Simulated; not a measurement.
# Nb, a composed functional: a self-consistent calculation at fixed positions

Program: an electronic-structure code (development build), plane waves with its own PAW datasets. The cell is a known structure type with other elements put in, at an estimated volume. It was generated, and needn't be a real material.

## Input

Lengths are in Å, energies in eV and positions fractional. Keys for the starting density, mixing and convergence are left out.

```yaml
crystal:
  lattice:
    - [0.0, 2.129784, 2.129784]
    - [2.129784, 0.0, 2.129784]
    - [2.129784, 2.129784, 0.0]
  atoms:
    - { symbol: Nb, position: [0.0, 0.0, 0.0] }
kpoints:
  mp_grid: { grid: [7, 7, 7], shift: [0.0, 0.0, 0.0] }
magnetization:
  spin_polarized: false
scf:
  occupations: { method: fermi_dirac }
  lower_state_search: "off"
hamiltonian:
  pseudopotentials: { kind: paw }
  xc: { exchange: b88, correlation: pbe }
basis:
  ecutwfc: 420
```

## Result

- Free energy: -4566.8107 eV per cell, -4566.8107 eV per atom (its zero depends on the PAW datasets)
- Energy extrapolated to zero smearing: -4566.7919 eV per cell
- Valence electrons: 13
- k-points at the start of the run: 20
- Spin: not polarised

Electrons near each atom are the smooth valence density's integral over a sphere (radii in Å: Nb 1.40). The spheres may overlap, only waves up to 11 Å⁻¹ are summed, and the values aren't ionic charges.

| Atom | Electrons |
|---|---|
| Nb 1 | 11.36 |

Long-wave Fourier components of the smooth valence density, as its integral over the cell times exp(-iG·r), in electrons:

| h k l | d, Å | Re | Im |
|---|---|---|---|
| 0 1 0 | 2.459 | 5.22 | 0.00 |
| 1 0 0 | 2.459 | 5.22 | 0.00 |
| 1 1 1 | 2.459 | 5.22 | 0.00 |
| 0 0 1 | 2.459 | 5.22 | 0.00 |
| 0 1 1 | 2.130 | 4.14 | 0.00 |
| 1 0 1 | 2.130 | 4.14 | 0.00 |
| 1 1 0 | 2.130 | 4.14 | 0.00 |
| 1 1 2 | 1.506 | 1.89 | 0.00 |
| 1 -1 0 | 1.506 | 1.89 | 0.00 |
| 0 1 -1 | 1.506 | 1.89 | 0.00 |
| 1 0 -1 | 1.506 | 1.89 | 0.00 |
| 1 2 1 | 1.506 | 1.89 | 0.00 |
| 2 1 1 | 1.506 | 1.89 | 0.00 |
| 0 2 1 | 1.284 | 0.92 | 0.00 |

This state isn't known to be the ground state.
